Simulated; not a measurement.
# PYb, r2SCAN: a self-consistent calculation at fixed positions

Program: an electronic-structure code (development build), plane waves with its own PAW datasets. The cell is a known structure type with other elements put in, at an estimated volume. It was generated, and needn't be a real material.

## Input

Lengths are in Å, energies in eV and positions fractional. Keys for the starting density, mixing and convergence are left out.

```yaml
crystal:
  lattice:
    - [0.0, 2.737035, 2.737035]
    - [2.737035, 0.0, 2.737035]
    - [2.737035, 2.737035, 0.0]
  atoms:
    - { symbol: P, position: [0.5, 0.5, 0.5] }
    - { symbol: Yb, position: [0.0, 0.0, 0.0] }
kpoints:
  mp_grid: { grid: [6, 6, 6], shift: [0.0, 0.0, 0.0] }
magnetization:
  spin_polarized: false
scf:
  occupations: { method: gaussian, width: 0.0111 }
  lower_state_search: standard
hamiltonian:
  pseudopotentials: { kind: paw }
  xc: r2scan
basis:
  ecutwfc: 500
```

## Result

- Free energy: -14567.8129 eV per cell, -7283.9064 eV per atom (its zero depends on the PAW datasets)
- Energy extrapolated to zero smearing: -14567.8127 eV per cell
- Valence electrons: 29
- k-points at the start of the run: 16
- Spin: not polarised

Electrons near each atom are the smooth valence density's integral over a sphere (radii in Å: P 1.39, Yb 1.40). The spheres may overlap, only waves up to 11 Å⁻¹ are summed, and the values aren't ionic charges.

| Atom | Electrons |
|---|---|
| P 1 | 4.70 |
| Yb 2 | 22.13 |

Long-wave Fourier components of the smooth valence density, as its integral over the cell times exp(-iG·r), in electrons:

| h k l | d, Å | Re | Im |
|---|---|---|---|
| 0 0 1 | 3.160 | 14.8 | 0.00 |
| 0 1 0 | 3.160 | 14.8 | 0.00 |
| 1 0 0 | 3.160 | 14.8 | 0.00 |
| 1 1 1 | 3.160 | 14.8 | 0.00 |
| 0 1 1 | 2.737 | 16.9 | 0.00 |
| 1 0 1 | 2.737 | 16.9 | 0.00 |
| 1 1 0 | 2.737 | 16.9 | 0.00 |
| 0 1 -1 | 1.935 | 11.6 | 0.00 |
| 1 0 -1 | 1.935 | 11.6 | 0.00 |
| 1 1 2 | 1.935 | 11.6 | 0.00 |
| 1 2 1 | 1.935 | 11.6 | 0.00 |
| 1 -1 0 | 1.935 | 11.6 | 0.00 |
| 2 1 1 | 1.935 | 11.6 | 0.00 |
| 0 1 2 | 1.651 | 9.44 | 0.00 |

This state isn't known to be the ground state.
